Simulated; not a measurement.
# Nb6Sc2, r2SCAN: a self-consistent calculation at fixed positions

Program: an electronic-structure code (development build), plane waves with its own PAW datasets. The cell is disordered. It was generated, and needn't be a real material.

## Input

Lengths are in Å, energies in eV and positions fractional. Keys for the starting density, mixing and convergence are left out.

```yaml
crystal:
  lattice:
    - [5.376492, 0.342571, -0.804382]
    - [0.267127, 5.085943, -0.3669]
    - [-0.128141, 0.531674, 5.116377]
  atoms:
    - { symbol: Nb, position: [0.679725, 0.529977, 0.94159] }
    - { symbol: Nb, position: [0.693993, 0.95928, 0.425384] }
    - { symbol: Nb, position: [0.591667, 0.472771, 0.431861] }
    - { symbol: Nb, position: [0.218696, 0.573715, 0.03638] }
    - { symbol: Nb, position: [0.031087, 0.261324, 0.342181] }
    - { symbol: Nb, position: [0.195773, 0.758698, 0.551141] }
    - { symbol: Sc, position: [0.866108, 0.986682, 0.935766] }
    - { symbol: Sc, position: [0.381816, 0.172131, 0.768463] }
kpoints:
  mp_grid: { grid: [4, 4, 4], shift: [0.0, 0.5, 0.0] }
magnetization:
  spin_polarized: false
scf:
  occupations: { method: cold, width: 0.0204 }
  lower_state_search: "off"
hamiltonian:
  pseudopotentials: { kind: paw }
  xc: r2scan
basis:
  ecutwfc: 500
```

## Result

- Free energy: -31655.4372 eV per cell, -3956.9296 eV per atom (its zero depends on the PAW datasets)
- Energy extrapolated to zero smearing: -31655.4374 eV per cell
- Valence electrons: 100
- k-points at the start of the run: 32
- Spin: not polarised

Electrons near each atom are the smooth valence density's integral over a sphere (radii in Å: Nb 1.40, Sc 1.40). The spheres may overlap, only waves up to 11 Å⁻¹ are summed, and the values aren't ionic charges.

| Atom | Electrons |
|---|---|
| Nb 1 | 11.78 |
| Nb 2 | 11.71 |
| Nb 3 | 12.02 |
| Nb 4 | 11.85 |
| Nb 5 | 11.80 |
| Nb 6 | 11.71 |
| Sc 7 | 10.11 |
| Sc 8 | 10.12 |

Long-wave Fourier components of the smooth valence density, as its integral over the cell times exp(-iG·r), in electrons:

| h k l | d, Å | Re | Im |
|---|---|---|---|
| 1 0 0 | 5.326 | -1.72 | 3.45 |
| 0 0 1 | 5.068 | -5.06 | -0.55 |
| 0 1 0 | 5.059 | -6.53 | 0.22 |
| 1 0 -1 | 4.030 | -0.87 | 8.18 |
| 1 1 0 | 3.936 | 11.2 | 6.53 |
| 0 1 1 | 3.677 | -10.2 | 6.58 |
| 0 1 -1 | 3.491 | -4.69 | -4.46 |
| 1 -1 0 | 3.448 | 5.52 | 5.14 |
| 1 0 1 | 3.394 | 8.29 | -5.68 |
| 1 1 -1 | 3.246 | 3.94 | 6.26 |
| 1 -1 -1 | 3.066 | -9.84 | -0.97 |
| 1 1 1 | 2.988 | -6.28 | 2.81 |
| 1 -1 1 | 2.676 | 18.4 | 1.67 |
| 2 0 0 | 2.663 | -10.5 | -10.5 |

This state isn't known to be the ground state.
